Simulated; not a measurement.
# GdPd3B, r2SCAN: a self-consistent calculation at fixed positions

Program: an electronic-structure code (development build), plane waves with its own PAW datasets. The cell matches entry 1511166 of the Crystallography Open Database, at 1.047 times its volume per atom.

## Input

Lengths are in Å, energies in eV and positions fractional. Keys for the starting density, mixing and convergence are left out.

```yaml
crystal:
  lattice:
    - [4.210279, 0.0, 0.0]
    - [0.0, 4.210279, 0.0]
    - [0.0, 0.0, 4.210279]
  atoms:
    - { symbol: Gd, position: [0.0, 0.0, 0.0] }
    - { symbol: Pd, position: [0.0, 0.5, 0.5] }
    - { symbol: Pd, position: [0.5, 0.0, 0.5] }
    - { symbol: Pd, position: [0.5, 0.5, 0.0] }
    - { symbol: B, position: [0.5, 0.5, 0.5] }
kpoints:
  mp_grid: { grid: [4, 4, 4], shift: [0.5, 0.5, 0.5] }
magnetization:
  spin_polarized: false
scf:
  occupations: { method: cold, width: 0.0157 }
hamiltonian:
  pseudopotentials: { kind: paw }
  xc: r2scan
basis:
  ecutwfc: 500
```

## Result

- Free energy: -30454.7898 eV per cell, -6090.9580 eV per atom (its zero depends on the PAW datasets)
- Energy extrapolated to zero smearing: -30454.7898 eV per cell
- Valence electrons: 75
- k-points at the start of the run: 32 (the crystal's symmetry wasn't imposed)
- Spin: not polarised

Electrons near each atom are the smooth valence density's integral over a sphere (radii in Å: Gd 1.40, Pd 1.40, B 1.15). The spheres may overlap, only waves up to 11 Å⁻¹ are summed, and the values aren't ionic charges.

| Atom | Electrons |
|---|---|
| Gd 1 | 15.97 |
| Pd 2 | 17.62 |
| Pd 3 | 17.62 |
| Pd 4 | 17.62 |
| B 5 | 3.27 |

Long-wave Fourier components of the smooth valence density, as its integral over the cell times exp(-iG·r), in electrons:

| h k l | d, Å | Re | Im |
|---|---|---|---|
| 0 0 1 | 4.210 | -3.01 | 0.00 |
| 0 1 0 | 4.210 | -3.01 | 0.00 |
| 1 0 0 | 4.210 | -3.01 | 0.00 |
| 0 1 1 | 2.977 | 0.20 | 0.00 |
| 0 1 -1 | 2.977 | 0.20 | 0.00 |
| 1 0 1 | 2.977 | 0.20 | 0.00 |
| 1 0 -1 | 2.977 | 0.20 | 0.00 |
| 1 1 0 | 2.977 | 0.20 | 0.00 |
| 1 -1 0 | 2.977 | 0.20 | 0.00 |
| 1 1 1 | 2.431 | 36.3 | 0.00 |
| 1 1 -1 | 2.431 | 36.3 | 0.00 |
| 1 -1 1 | 2.431 | 36.3 | 0.00 |
| 1 -1 -1 | 2.431 | 36.3 | 0.00 |
| 0 0 2 | 2.105 | 31.6 | 0.00 |

This state isn't known to be the ground state.
